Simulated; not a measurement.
# Ag2Hg2As2S6, r2SCAN: a self-consistent calculation at fixed positions

Program: an electronic-structure code (development build), plane waves with its own PAW datasets. The cell is strained, with displaced atoms. It was generated, and needn't be a real material.

## Input

Lengths are in Å, energies in eV and positions fractional. Keys for the starting density, mixing and convergence are left out.

```yaml
crystal:
  lattice:
    - [-7.738324, -0.102964, 0.084163]
    - [-1.521148, -5.503, 3.102322]
    - [-1.37087, 5.345871, 2.878001]
  atoms:
    - { symbol: Ag, position: [0.75384, 0.984819, 0.019011] }
    - { symbol: Ag, position: [0.250764, 0.0084, 0.944736] }
    - { symbol: Hg, position: [0.218161, 0.723442, 0.352209] }
    - { symbol: Hg, position: [0.706643, 0.346836, 0.70044] }
    - { symbol: As, position: [0.717946, 0.667638, 0.377518] }
    - { symbol: As, position: [0.206238, 0.377288, 0.695848] }
    - { symbol: S, position: [0.57683, 0.39984, 0.456777] }
    - { symbol: S, position: [0.061911, 0.434468, 0.430325] }
    - { symbol: S, position: [0.026437, 0.192275, 0.754369] }
    - { symbol: S, position: [0.509658, 0.746568, 0.181911] }
    - { symbol: S, position: [0.564441, 0.028303, 0.789642] }
    - { symbol: S, position: [0.049272, 0.77191, 0.024079] }
kpoints:
  mp_grid: { grid: [3, 4, 4], shift: [0.0, 0.5, 0.0] }
magnetization:
  spin_polarized: false
scf:
  occupations: { method: fermi_dirac }
  lower_state_search: "off"
hamiltonian:
  pseudopotentials: { kind: paw }
  xc: r2scan
basis:
  ecutwfc: 500
```

## Result

- Free energy: -58028.0348 eV per cell, -4835.6696 eV per atom (its zero depends on the PAW datasets)
- Energy extrapolated to zero smearing: -58028.0347 eV per cell
- Valence electrons: 144
- k-points at the start of the run: 24
- Spin: not polarised

Electrons near each atom are the smooth valence density's integral over a sphere (radii in Å: Ag 1.40, Hg 1.40, As 1.40, S 1.32). The spheres may overlap, only waves up to 11 Å⁻¹ are summed, and the values aren't ionic charges.

| Atom | Electrons |
|---|---|
| Ag 1 | 18.21 |
| Ag 2 | 18.03 |
| Hg 3 | 18.62 |
| Hg 4 | 18.86 |
| As 5 | 13.96 |
| As 6 | 14.35 |
| S 7 | 5.66 |
| S 8 | 5.31 |
| S 9 | 5.52 |
| S 10 | 5.43 |
| S 11 | 5.47 |
| S 12 | 5.50 |

Long-wave Fourier components of the smooth valence density, as the integral over the cell of the density times exp(-iG·r), in electrons:

| h k l | d, Å | Re | Im |
|---|---|---|---|
| 1 0 0 | 6.930 | 0.36 | 0.24 |
| 0 1 -1 | 5.420 | 1.56 | -0.86 |
| 1 1 0 | 5.375 | 7.64 | -3.39 |
| 0 1 0 | 5.303 | 3.56 | 5.19 |
| 1 0 1 | 5.166 | 0.05 | 0.77 |
| 0 0 1 | 5.126 | 2.15 | 10.2 |
| 1 1 -1 | 4.283 | -8.66 | 7.75 |
| 1 -1 1 | 4.255 | 8.73 | 2.12 |
| 2 1 0 | 3.643 | -10.0 | 8.39 |
| 1 -1 0 | 3.577 | -7.83 | -2.22 |
| 2 0 1 | 3.568 | 1.45 | 7.79 |
| 1 0 -1 | 3.529 | 2.39 | -0.92 |
| 2 0 0 | 3.465 | -56.2 | -32.2 |
| 1 1 1 | 3.318 | -0.33 | 1.06 |

This state isn't known to be the ground state.
